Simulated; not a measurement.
# Eu2TlH6, PBE: a self-consistent calculation at fixed positions

Program: an electronic-structure code (development build), plane waves with its own PAW datasets. The cell is a known structure type with other elements put in, at an estimated volume. It was generated, and needn't be a real material.

## Input

Lengths are in Å, energies in eV and positions fractional. Keys for the starting density, mixing and convergence are left out.

```yaml
crystal:
  lattice:
    - [5.79716838, 0.0, 0.0]
    - [-2.89858419, 5.02049881, 0.0]
    - [0.0, 0.0, 4.31704004]
  atoms:
    - { symbol: Eu, position: [0.3333, 0.6667, 0.2641] }
    - { symbol: Eu, position: [0.6667, 0.3333, 0.7359] }
    - { symbol: Tl, position: [0.0, 0.0, 0.0] }
    - { symbol: H, position: [0.8221, 0.1779, 0.243] }
    - { symbol: H, position: [0.8221, 0.6442, 0.243] }
    - { symbol: H, position: [0.3558, 0.1779, 0.243] }
    - { symbol: H, position: [0.1779, 0.8221, 0.757] }
    - { symbol: H, position: [0.6442, 0.8221, 0.757] }
    - { symbol: H, position: [0.1779, 0.3558, 0.757] }
kpoints:
  mp_grid: { grid: [4, 4, 4], shift: [0.0, 0.0, 0.5] }
magnetization:
  spin_polarized: true
scf:
  occupations: { method: gaussian, width: 0.1532 }
hamiltonian:
  pseudopotentials: { kind: paw }
  xc: pbe
basis:
  ecutwfc: 420
```

## Result

- Free energy: -29072.8976 eV per cell, -3230.3220 eV per atom (its zero depends on the PAW datasets)
- Energy extrapolated to zero smearing: -29072.8839 eV per cell
- Valence electrons: 53
- k-points at the start of the run: 20
- Spin: collinear
- Total spin moment of the cell: about 14.1 μB

Electrons near each atom are the smooth valence density's integral over a sphere (radii in Å: Eu 1.40, Tl 1.40, H 0.66). The spheres may overlap, only waves up to 11 Å⁻¹ are summed, and the values aren't ionic charges. The spin moments are the program's own, from other spheres that don't overlap.

| Atom | Electrons | Spin moment, μB |
|---|---|---|
| Eu 1 | 14.74 | 6.72 |
| Eu 2 | 14.74 | 6.72 |
| Tl 3 | 11.42 | 0.00 |
| H 4 | 0.61 | -0.01 |
| H 5 | 0.61 | -0.01 |
| H 6 | 0.61 | -0.01 |
| H 7 | 0.61 | -0.01 |
| H 8 | 0.61 | -0.01 |
| H 9 | 0.61 | -0.01 |

Long-wave Fourier components of the smooth valence density, as its integral over the cell times exp(-iG·r), in electrons:

| h k l | d, Å | Re | Im |
|---|---|---|---|
| 1 0 0 | 5.021 | -2.84 | 0.00 |
| 0 1 0 | 5.021 | -2.84 | 0.00 |
| 1 -1 0 | 5.021 | -2.85 | 0.00 |
| 0 0 1 | 4.317 | 7.31 | 0.00 |
| 0 1 1 | 3.273 | 24.8 | 0.00 |
| 0 1 -1 | 3.273 | -7.91 | 0.00 |
| 1 0 1 | 3.273 | -7.91 | 0.00 |
| 1 0 -1 | 3.273 | 24.8 | 0.00 |
| 1 -1 1 | 3.273 | 24.8 | 0.00 |
| 1 -1 -1 | 3.273 | -7.90 | 0.00 |
| 1 1 0 | 2.899 | 24.3 | 0.00 |
| 1 -2 0 | 2.899 | 24.3 | 0.00 |
| 2 -1 0 | 2.899 | 24.3 | 0.00 |
| 2 0 0 | 2.510 | -4.51 | 0.00 |

This state isn't known to be the ground state.
